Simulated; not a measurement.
# ZnCe, PBE: a self-consistent calculation at fixed positions

Program: an electronic-structure code (development build), plane waves with its own PAW datasets. The cell matches entry 9008826 of the Crystallography Open Database, at 0.977 times its volume per atom.

## Input

Lengths are in Å, energies in eV and positions fractional. Keys for the starting density, mixing and convergence are left out.

```yaml
crystal:
  lattice:
    - [3.671778, 0.0, 0.0]
    - [0.0, 3.671778, 0.0]
    - [0.0, 0.0, 3.671778]
  atoms:
    - { symbol: Zn, position: [0.5, 0.5, 0.5] }
    - { symbol: Ce, position: [0.0, 0.0, 0.0] }
kpoints:
  mp_grid: { grid: [5, 5, 5], shift: [0.5, 0.5, 0.5] }
magnetization:
  spin_polarized: false
scf:
  occupations: { method: fermi_dirac }
  lower_state_search: "off"
hamiltonian:
  pseudopotentials: { kind: paw }
  xc: pbe
basis:
  ecutwfc: 420
```

## Result

- Free energy: -9895.0745 eV per cell, -4947.5373 eV per atom (its zero depends on the PAW datasets)
- Energy extrapolated to zero smearing: -9894.9636 eV per cell
- Valence electrons: 24
- k-points at the start of the run: 10
- Spin: not polarised

Electrons near each atom are the smooth valence density's integral over a sphere (radii in Å: Zn 1.40, Ce 1.40). The spheres may overlap, only waves up to 11 Å⁻¹ are summed, and the values aren't ionic charges.

| Atom | Electrons |
|---|---|
| Zn 1 | 11.26 |
| Ce 2 | 9.31 |

Long-wave Fourier components of the smooth valence density, as its integral over the cell times exp(-iG·r), in electrons:

| h k l | d, Å | Re | Im |
|---|---|---|---|
| 0 0 1 | 3.672 | -3.27 | 0.00 |
| 0 1 0 | 3.672 | -3.27 | 0.00 |
| 1 0 0 | 3.672 | -3.27 | 0.00 |
| 0 1 1 | 2.596 | 11.1 | 0.00 |
| 0 1 -1 | 2.596 | 11.1 | 0.00 |
| 1 0 1 | 2.596 | 11.1 | 0.00 |
| 1 0 -1 | 2.596 | 11.1 | 0.00 |
| 1 1 0 | 2.596 | 11.1 | 0.00 |
| 1 -1 0 | 2.596 | 11.1 | 0.00 |
| 1 1 1 | 2.120 | -4.60 | 0.00 |
| 1 1 -1 | 2.120 | -4.60 | 0.00 |
| 1 -1 1 | 2.120 | -4.60 | 0.00 |
| 1 -1 -1 | 2.120 | -4.60 | 0.00 |
| 0 0 2 | 1.836 | 6.89 | 0.00 |

This state isn't known to be the ground state.
